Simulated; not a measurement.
# Nb5C5, r2SCAN: a self-consistent calculation at fixed positions

Program: an electronic-structure code (development build), plane waves with its own PAW datasets. The cell is a slab in vacuum. It was generated, and needn't be a real material.

## Input

Lengths are in Å, energies in eV and positions fractional. Keys for the starting density, mixing and convergence are left out.

```yaml
crystal:
  lattice:
    - [3.048275, 0.0, 0.0]
    - [1.46391, -2.704027, 0.0]
    - [0.0, 0.0, 27.8453109]
  atoms:
    - { symbol: Nb, position: [0.185661, 0.299877, 0.35146771] }
    - { symbol: Nb, position: [0.517774, 0.616552, 0.43045535] }
    - { symbol: Nb, position: [0.904206, 0.923925, 0.52248211] }
    - { symbol: Nb, position: [0.156206, 0.298426, 0.60757944] }
    - { symbol: Nb, position: [0.510783, 0.62115, 0.69474214] }
    - { symbol: C, position: [0.604175, 0.570392, 0.30525786] }
    - { symbol: C, position: [0.925352, 0.895948, 0.39457771] }
    - { symbol: C, position: [0.225349, 0.289242, 0.47328825] }
    - { symbol: C, position: [0.545558, 0.622576, 0.56526778] }
    - { symbol: C, position: [0.85093, 0.980328, 0.65117148] }
kpoints:
  mp_grid: { grid: [7, 7, 1], shift: [0.5, 0.5, 0.0] }
magnetization:
  spin_polarized: false
scf:
  occupations: { method: fermi_dirac, width: 0.0399 }
  lower_state_search: "off"
hamiltonian:
  pseudopotentials: { kind: paw }
  xc: r2scan
efield:
  axis: 3
  dipole_correction: true
  amplitude: -0.024
basis:
  ecutwfc: 500
```

## Result

- Free energy: -24074.3160 eV per cell, -2407.4316 eV per atom (its zero depends on the PAW datasets)
- Energy extrapolated to zero smearing: -24074.3033 eV per cell
- Valence electrons: 85
- k-points at the start of the run: 25
- Spin: not polarised

Electrons near each atom are the smooth valence density's integral over a sphere (radii in Å: Nb 1.40, C 1.06). The spheres may overlap, only waves up to 11 Å⁻¹ are summed, and the values aren't ionic charges.

| Atom | Electrons |
|---|---|
| Nb 1 | 12.15 |
| Nb 2 | 12.53 |
| Nb 3 | 11.98 |
| Nb 4 | 12.20 |
| Nb 5 | 11.57 |
| C 6 | 3.54 |
| C 7 | 4.52 |
| C 8 | 4.16 |
| C 9 | 4.32 |
| C 10 | 4.22 |

Long-wave Fourier components of the smooth valence density, as its integral over the cell times exp(-iG·r), in electrons:

| h k l | d, Å | Re | Im |
|---|---|---|---|
| 0 0 1 | 27.845 | -60.9 | 4.15 |
| 0 0 2 | 13.923 | 12.5 | -1.15 |
| 0 0 3 | 9.282 | 16.8 | -4.66 |
| 0 0 4 | 6.961 | -12.9 | 4.14 |
| 0 0 5 | 5.569 | -2.40 | 2.62 |
| 0 0 6 | 4.641 | 5.64 | -6.43 |
| 0 0 7 | 3.978 | 2.06 | 2.33 |
| 0 0 8 | 3.481 | -5.87 | 3.38 |
| 0 0 9 | 3.094 | 0.79 | -1.54 |
| 0 0 10 | 2.784 | 4.56 | -7.90 |
| 0 1 0 | 2.704 | -7.13 | 1.28 |
| 0 1 1 | 2.691 | -0.22 | 0.14 |
| 0 1 -1 | 2.691 | 5.75 | -1.63 |
| 1 0 0 | 2.681 | -1.17 | -3.66 |

This state isn't known to be the ground state.
